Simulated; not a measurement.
# WCd, a composed functional: a self-consistent calculation at fixed positions

Program: an electronic-structure code (development build), plane waves with its own PAW datasets. The cell is a known structure type with other elements put in, then strained and with its atoms displaced. It was generated, and needn't be a real material.

## Input

Lengths are in Å, energies in eV and positions fractional. Keys for the starting density, mixing and convergence are left out.

```yaml
crystal:
  lattice:
    - [3.144131, -0.006449, 0.008611]
    - [-0.006449, 3.159124, -0.010227]
    - [0.010553, -0.012534, 3.843239]
  atoms:
    - { symbol: W, position: [0.034162, 0.021952, 0.994029] }
    - { symbol: Cd, position: [0.524269, 0.464112, 0.570295] }
kpoints:
  mp_grid: { grid: [4, 4, 3], shift: [0, 0, 0] }
magnetization:
  spin_polarized: false
scf:
  occupations: { method: cold, width: 0.0158 }
hamiltonian:
  pseudopotentials: { kind: paw }
  xc: { exchange: pbesol, correlation: pbesol, exx: { coeff: 0.43 } }
basis:
  ecutwfc: 420
```

## Result

The hybrid ran on the mesh above. Its free energy and density were then corrected to a 6×6×5 mesh, by adding the change that a PBEsol run showed between the two meshes.

- Free energy: -18535.5576 eV per cell, -9267.7788 eV per atom (its zero depends on the PAW datasets)
- Valence electrons: 34
- k-points at the start of the run: 26
- Spin: not polarised

Electrons near each atom are the smooth valence density's integral over a sphere (radii in Å: W 1.40, Cd 1.40). The spheres may overlap, only waves up to 11 Å⁻¹ are summed, and the values aren't ionic charges.

| Atom | Electrons |
|---|---|
| W 1 | 12.09 |
| Cd 2 | 19.08 |

Long-wave Fourier components of the smooth valence density, as its integral over the cell times exp(-iG·r), in electrons:

| h k l | d, Å | Re | Im |
|---|---|---|---|
| 0 0 1 | 3.843 | -4.81 | 7.00 |
| 0 1 0 | 3.159 | -6.05 | -4.19 |
| 1 0 0 | 3.144 | -6.32 | 0.49 |
| 0 1 -1 | 2.448 | 14.3 | 6.12 |
| 1 0 1 | 2.440 | 14.8 | -7.34 |
| 0 1 1 | 2.433 | 16.5 | -2.97 |
| 1 0 -1 | 2.427 | 16.1 | 1.88 |
| 1 -1 0 | 2.233 | 14.3 | -4.22 |
| 1 1 0 | 2.224 | 14.7 | -0.83 |
| 1 -1 1 | 1.938 | -2.47 | 6.32 |
| 1 1 -1 | 1.925 | -4.37 | -5.66 |
| 1 1 1 | 1.924 | -4.82 | 2.06 |
| 1 -1 -1 | 1.924 | -5.24 | -0.96 |
| 0 0 2 | 1.922 | 9.18 | -6.51 |

This state isn't known to be the ground state.
